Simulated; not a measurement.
# Ca2Mo2O8, a composed functional: a self-consistent calculation at fixed positions

Program: an electronic-structure code (development build), plane waves with its own PAW datasets. The cell is strained, with displaced atoms. It was generated, and needn't be a real material.

## Input

Lengths are in Å, energies in eV and positions fractional. Keys for the starting density, mixing and convergence are left out.

```yaml
crystal:
  lattice:
    - [-2.62799819, 5.40870777, 2.52535459]
    - [2.54834718, -5.50320494, 2.73254074]
    - [2.5146014, 5.45019173, -2.72647308]
  atoms:
    - { symbol: Ca, position: [0.60302425, 0.25270961, 0.8725984] }
    - { symbol: Ca, position: [0.39166257, 0.75011937, 0.12840876] }
    - { symbol: Mo, position: [0.11331888, 0.24213733, 0.36443059] }
    - { symbol: Mo, position: [0.87627635, 0.74866164, 0.62426123] }
    - { symbol: O, position: [0.16902957, 0.11260031, 0.87141204] }
    - { symbol: O, position: [0.7491054, 0.37120375, 0.5467241] }
    - { symbol: O, position: [0.82064399, 0.88145214, 0.12705473] }
    - { symbol: O, position: [0.23004337, 0.58891477, 0.43006441] }
    - { symbol: O, position: [0.03965099, 0.3166483, 0.70375353] }
    - { symbol: O, position: [0.3931261, 0.19309269, 0.23297985] }
    - { symbol: O, position: [0.95681139, 0.68075734, 0.28276841] }
    - { symbol: O, position: [0.6092159, 0.84290235, 0.79185352] }
kpoints:
  mp_grid: { grid: [4, 5, 4], shift: [0.0, 0.5, 0.0] }
magnetization:
  spin_polarized: false
scf:
  occupations: { method: fermi_dirac }
  lower_state_search: "off"
hamiltonian:
  pseudopotentials: { kind: paw }
  xc: { exchange: r2scan, correlation: pbe }
basis:
  ecutwfc: 500
```

## Result

- Free energy: -18134.6894 eV per cell, -1511.2241 eV per atom (its zero depends on the PAW datasets)
- Energy extrapolated to zero smearing: -18134.6894 eV per cell
- Valence electrons: 96
- k-points at the start of the run: 42
- Spin: not polarised

Electrons near each atom are the smooth valence density's integral over a sphere (radii in Å: Ca 1.40, Mo 1.40, O 0.95). The spheres may overlap, only waves up to 11 Å⁻¹ are summed, and the values aren't ionic charges.

| Atom | Electrons |
|---|---|
| Ca 1 | 8.52 |
| Ca 2 | 8.52 |
| Mo 3 | 15.39 |
| Mo 4 | 14.54 |
| O 5 | 6.05 |
| O 6 | 5.91 |
| O 7 | 6.11 |
| O 8 | 6.08 |
| O 9 | 5.76 |
| O 10 | 5.77 |
| O 11 | 5.74 |
| O 12 | 5.71 |

Long-wave Fourier components of the smooth valence density, as its integral over the cell times exp(-iG·r), in electrons:

| h k l | d, Å | Re | Im |
|---|---|---|---|
| 1 -1 1 | 5.426 | 2.68 | -0.36 |
| 0 1 -1 | 4.799 | 11.9 | 0.24 |
| 1 0 0 | 4.663 | 11.1 | 0.71 |
| 1 -1 0 | 4.625 | 8.30 | 0.66 |
| 0 0 1 | 4.550 | -6.92 | -1.50 |
| 1 0 -1 | 3.672 | -1.84 | 0.37 |
| 0 1 0 | 3.619 | 0.39 | -1.42 |
| 1 -2 1 | 3.069 | 27.5 | 1.66 |
| 0 1 -2 | 3.055 | -27.9 | 0.06 |
| 1 -2 2 | 3.032 | -4.25 | -0.86 |
| 2 -1 0 | 3.027 | 27.0 | 0.44 |
| 2 -2 1 | 2.973 | 7.78 | -0.07 |
| 1 0 1 | 2.956 | -27.5 | -0.71 |
| 2 -1 1 | 2.930 | -4.86 | -0.76 |

This state isn't known to be the ground state.
